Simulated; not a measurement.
# Mo2InO8Rb, PBE: a self-consistent calculation at fixed positions

Program: an electronic-structure code (development build), plane waves with its own PAW datasets. The cell is strained, with displaced atoms. It was generated, and needn't be a real material.

## Input

Lengths are in Å, energies in eV and positions fractional. Keys for the starting density, mixing and convergence are left out.

```yaml
crystal:
  lattice:
    - [5.751855, 0.078292, 0.048844]
    - [-2.808125, 4.969063, -0.033024]
    - [0.064009, -0.013015, 7.559076]
  atoms:
    - { symbol: Mo, position: [0.325303, 0.650729, 0.25606] }
    - { symbol: Mo, position: [0.662438, 0.336973, 0.770788] }
    - { symbol: In, position: [0.992919, 0.994241, 0.992643] }
    - { symbol: O, position: [0.333167, 0.674062, 0.508891] }
    - { symbol: O, position: [0.673358, 0.330398, 0.512243] }
    - { symbol: Rb, position: [0.021301, 0.993301, 0.492785] }
    - { symbol: O, position: [0.149434, 0.299601, 0.171785] }
    - { symbol: O, position: [0.713732, 0.870106, 0.169105] }
    - { symbol: O, position: [0.17882, 0.869342, 0.170022] }
    - { symbol: O, position: [0.319085, 0.17166, 0.831187] }
    - { symbol: O, position: [0.868992, 0.716075, 0.817672] }
    - { symbol: O, position: [0.879657, 0.162785, 0.835601] }
kpoints:
  mp_grid: { grid: [4, 4, 3], shift: [0.0, 0.5, 0.0] }
magnetization:
  spin_polarized: false
scf:
  occupations: { method: fermi_dirac }
  lower_state_search: "off"
hamiltonian:
  pseudopotentials: { kind: paw }
  xc: pbe
basis:
  ecutwfc: 420
```

## Result

- Free energy: -23314.6907 eV per cell, -1942.8909 eV per atom (its zero depends on the PAW datasets)
- Energy extrapolated to zero smearing: -23314.6907 eV per cell
- Valence electrons: 98
- k-points at the start of the run: 24
- Spin: not polarised

Electrons near each atom are the smooth valence density's integral over a sphere (radii in Å: Mo 1.40, In 1.40, O 0.95, Rb 1.40). The spheres may overlap, only waves up to 11 Å⁻¹ are summed, and the values aren't ionic charges.

| Atom | Electrons |
|---|---|
| Mo 1 | 12.94 |
| Mo 2 | 13.12 |
| In 3 | 12.65 |
| O 4 | 5.49 |
| O 5 | 5.46 |
| Rb 6 | 7.49 |
| O 7 | 5.69 |
| O 8 | 5.64 |
| O 9 | 5.64 |
| O 10 | 5.75 |
| O 11 | 5.71 |
| O 12 | 5.72 |

Long-wave Fourier components of the smooth valence density, as its integral over the cell times exp(-iG·r), in electrons:

| h k l | d, Å | Re | Im |
|---|---|---|---|
| 0 0 1 | 7.558 | 9.84 | 0.91 |
| 1 0 0 | 5.046 | 10.8 | -1.86 |
| 0 1 0 | 5.007 | 9.91 | -1.04 |
| 1 -1 0 | 4.929 | 10.3 | -0.54 |
| 1 0 1 | 4.222 | -10.4 | 2.07 |
| 0 1 -1 | 4.181 | -8.78 | -1.44 |
| 1 0 -1 | 4.171 | 35.1 | 1.63 |
| 0 1 1 | 4.167 | 34.4 | -3.30 |
| 1 -1 1 | 4.160 | 36.5 | 1.04 |
| 1 -1 -1 | 4.098 | -10.3 | -0.53 |
| 0 0 2 | 3.779 | -10.3 | 2.73 |
| 1 0 2 | 3.044 | 4.76 | 1.62 |
| 1 -1 2 | 3.023 | 14.7 | 0.73 |
| 0 1 -2 | 3.022 | 5.17 | 1.13 |

This state isn't known to be the ground state.
